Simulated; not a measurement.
# Pd2Mg2, PBE: a self-consistent calculation at fixed positions

Program: an electronic-structure code (development build), plane waves with its own PAW datasets. The cell matches entry 1522945 of the Crystallography Open Database, at 1.029 times its volume per atom.

## Input

Lengths are in Å, energies in eV and positions fractional. Keys for the starting density, mixing and convergence are left out.

```yaml
crystal:
  lattice:
    - [3.14999663, 0.0, 3.14999663]
    - [0.0, 3.14999663, 0.0]
    - [3.14999663, 0.0, -3.14999663]
  atoms:
    - { symbol: Pd, position: [0.0, 0.5, 0.5] }
    - { symbol: Pd, position: [0.5, 0.5, 0.0] }
    - { symbol: Mg, position: [0.0, 0.0, 0.0] }
    - { symbol: Mg, position: [0.5, 0.0, 0.5] }
kpoints:
  mp_grid: { grid: [4, 6, 4], shift: [0.5, 0.5, 0.5] }
magnetization:
  spin_polarized: false
scf:
  occupations: { method: fermi_dirac, width: 0.065 }
hamiltonian:
  pseudopotentials: { kind: paw }
  xc: pbe
basis:
  ecutwfc: 420
```

## Result

- Free energy: -17796.1758 eV per cell, -4449.0439 eV per atom (its zero depends on the PAW datasets)
- Energy extrapolated to zero smearing: -17796.1659 eV per cell
- Valence electrons: 56
- k-points at the start of the run: 9
- Spin: not polarised

Electrons near each atom are the smooth valence density's integral over a sphere (radii in Å: Pd 1.40, Mg 1.40). The spheres may overlap, only waves up to 11 Å⁻¹ are summed, and the values aren't ionic charges.

| Atom | Electrons |
|---|---|
| Pd 1 | 17.33 |
| Pd 2 | 17.33 |
| Mg 3 | 9.26 |
| Mg 4 | 9.26 |

Long-wave Fourier components of the smooth valence density, as its integral over the cell times exp(-iG·r), in electrons:

| h k l | d, Å | Re | Im |
|---|---|---|---|
| 1 0 -1 | 3.150 | -9.68 | 0.00 |
| 0 1 0 | 3.150 | -9.68 | 0.00 |
| 1 0 1 | 3.150 | -9.68 | 0.00 |
| 0 0 2 | 2.227 | 29.3 | 0.00 |
| 1 1 1 | 2.227 | 29.4 | 0.00 |
| 1 1 -1 | 2.227 | 29.4 | 0.00 |
| 1 -1 1 | 2.227 | 29.4 | 0.00 |
| 1 -1 -1 | 2.227 | 29.4 | 0.00 |
| 2 0 0 | 2.227 | 29.3 | 0.00 |
| 0 1 2 | 1.819 | -1.84 | 0.00 |
| 0 1 -2 | 1.819 | -1.84 | 0.00 |
| 2 1 0 | 1.819 | -1.84 | 0.00 |
| 2 -1 0 | 1.819 | -1.84 | 0.00 |
| 2 0 -2 | 1.575 | 19.1 | 0.00 |

This state isn't known to be the ground state.
